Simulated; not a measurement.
# Li2GeSO6, CAM-B3LYP: a self-consistent calculation at fixed positions

Program: an electronic-structure code (development build), plane waves with its own PAW datasets. The cell is a known structure type with other elements put in, at an estimated volume. It was generated, and needn't be a real material.

## Input

Lengths are in Å, energies in eV and positions fractional. Keys for the starting density, mixing and convergence are left out.

```yaml
crystal:
  lattice:
    - [2.392544, 4.144005, 0.0]
    - [-2.392544, 4.144005, 0.0]
    - [0.0, -2.76267, 4.576607]
  atoms:
    - { symbol: Li, position: [0.30167, 0.30167, 0.90501] }
    - { symbol: Li, position: [0.03233, 0.03233, 0.09699] }
    - { symbol: Ge, position: [0.50701, 0.50701, 0.52103] }
    - { symbol: S, position: [0.82695, 0.82695, 0.48085] }
    - { symbol: O, position: [0.873, 0.617, 0.725] }
    - { symbol: O, position: [0.235, 0.873, 0.725] }
    - { symbol: O, position: [0.617, 0.235, 0.725] }
    - { symbol: O, position: [0.103, 0.455, 0.275] }
    - { symbol: O, position: [0.717, 0.103, 0.275] }
    - { symbol: O, position: [0.455, 0.717, 0.275] }
kpoints:
  mp_grid: { grid: [3, 3, 2], shift: [0, 0, 0] }
magnetization:
  spin_polarized: false
scf:
  occupations: { method: fermi_dirac }
hamiltonian:
  pseudopotentials: { kind: paw }
  xc: cam_b3lyp
basis:
  ecutwfc: 420
```

## Result

The hybrid ran on the mesh above. Its free energy and density were then corrected to a 5×5×4 mesh, by adding the change that a BLYP run showed between the two meshes.

- Free energy: -9034.3912 eV per cell, -903.4391 eV per atom (its zero depends on the PAW datasets)
- Valence electrons: 62
- k-points at the start of the run: 10
- Spin: not polarised

Electrons near each atom are the smooth valence density's integral over a sphere (radii in Å: Li 1.40, Ge 1.40, S 1.32, O 0.95). The spheres may overlap, only waves up to 11 Å⁻¹ are summed, and the values aren't ionic charges.

| Atom | Electrons |
|---|---|
| Li 1 | 3.50 |
| Li 2 | 3.57 |
| Ge 3 | 15.47 |
| S 4 | 6.39 |
| O 5 | 5.78 |
| O 6 | 5.78 |
| O 7 | 5.78 |
| O 8 | 5.77 |
| O 9 | 5.77 |
| O 10 | 5.77 |

Long-wave Fourier components of the smooth valence density, as its integral over the cell times exp(-iG·r), in electrons:

| h k l | d, Å | Re | Im |
|---|---|---|---|
| 0 0 1 | 4.577 | -16.2 | 1.06 |
| 0 1 0 | 3.967 | -9.43 | 3.32 |
| 1 0 0 | 3.967 | -9.43 | 3.32 |
| 1 1 -1 | 3.967 | -9.43 | -3.32 |
| 1 1 0 | 3.548 | 10.5 | 4.17 |
| 0 1 -1 | 3.548 | 10.5 | -4.17 |
| 1 0 -1 | 3.548 | 10.5 | -4.17 |
| 0 1 1 | 2.643 | 8.85 | -4.66 |
| 1 0 1 | 2.643 | 8.85 | -4.66 |
| 1 1 -2 | 2.643 | 8.85 | 4.66 |
| 1 2 -1 | 2.393 | 2.24 | 0.07 |
| 2 1 -1 | 2.393 | 2.24 | -0.08 |
| 1 -1 0 | 2.393 | 2.24 | 0.07 |
| 0 1 -2 | 2.289 | -7.21 | -0.77 |

This state isn't known to be the ground state.
